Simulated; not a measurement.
# NbCuN2, PBE +U: a self-consistent calculation at fixed positions

Program: an electronic-structure code (development build), plane waves with its own PAW datasets. The cell is a known structure type with other elements put in, then strained and with its atoms displaced. It was generated, and needn't be a real material.

## Input

Lengths are in Å, energies in eV and positions fractional. Keys for the starting density, mixing and convergence are left out.

```yaml
crystal:
  lattice:
    - [3.155066, 0.005196, 0.007949]
    - [-1.573033, 2.722593, -0.001599]
    - [0.011734, -1.811708, 5.839453]
  atoms:
    - { symbol: Nb, position: [0.50258, 0.995227, 0.499957] }
    - { symbol: Cu, position: [0.005495, 0.01505, 0.006933] }
    - { symbol: "N", position: [0.126665, 0.251056, 0.341918] }
    - { symbol: "N", position: [0.868961, 0.77391, 0.640553] }
kpoints:
  mp_grid: { grid: [7, 7, 3], shift: [0.0, 0.0, 0.0] }
magnetization:
  spin_polarized: true
scf:
  occupations: { method: cold, width: 0.2155 }
hamiltonian:
  pseudopotentials: { kind: paw }
  xc: pbe
  hubbard:
    projectors: all-electron-ortho-atomic
    sites:
      - { species: Cu, l: d, u_eff: 2.19 }
      - { species: Nb, l: d, u_eff: 3.69 }
    double_counting: amf
basis:
  ecutwfc: 420
```

## Result

- Free energy: -11946.1533 eV per cell, -2986.5383 eV per atom (its zero depends on the PAW datasets)
- Energy extrapolated to zero smearing: -11946.1533 eV per cell
- Valence electrons: 42
- k-points at the start of the run: 74
- Spin: collinear, with every site's spin moment under 0.01 μB

Electrons near each atom are the smooth valence density's integral over a sphere (radii in Å: Nb 1.40, Cu 1.40, N 1.02). The spheres may overlap, only waves up to 11 Å⁻¹ are summed, and the values aren't ionic charges.

| Atom | Electrons |
|---|---|
| Nb 1 | 12.22 |
| Cu 2 | 18.44 |
| N 3 | 5.12 |
| N 4 | 5.17 |

Long-wave Fourier components of the smooth valence density, as its integral over the cell times exp(-iG·r), in electrons:

| h k l | d, Å | Re | Im |
|---|---|---|---|
| 0 0 1 | 5.841 | 1.52 | -1.08 |
| 0 0 2 | 2.921 | 18.8 | -1.49 |
| 1 0 0 | 2.704 | 12.3 | -0.32 |
| 1 -1 0 | 2.693 | 12.8 | 1.57 |
| 0 1 -1 | 2.692 | 12.7 | -1.54 |
| 1 0 -1 | 2.606 | 20.2 | -0.02 |
| 1 -1 1 | 2.606 | 19.5 | 0.01 |
| 0 1 0 | 2.603 | 19.5 | -1.13 |
| 1 0 1 | 2.325 | 12.2 | -1.44 |
| 0 1 -2 | 2.312 | 12.4 | 1.03 |
| 1 -1 -1 | 2.311 | 12.2 | 0.88 |
| 1 -1 2 | 2.156 | 3.85 | -0.96 |
| 0 1 1 | 2.153 | 3.61 | -1.70 |
| 1 0 -2 | 2.150 | 3.45 | 1.13 |

This state isn't known to be the ground state.
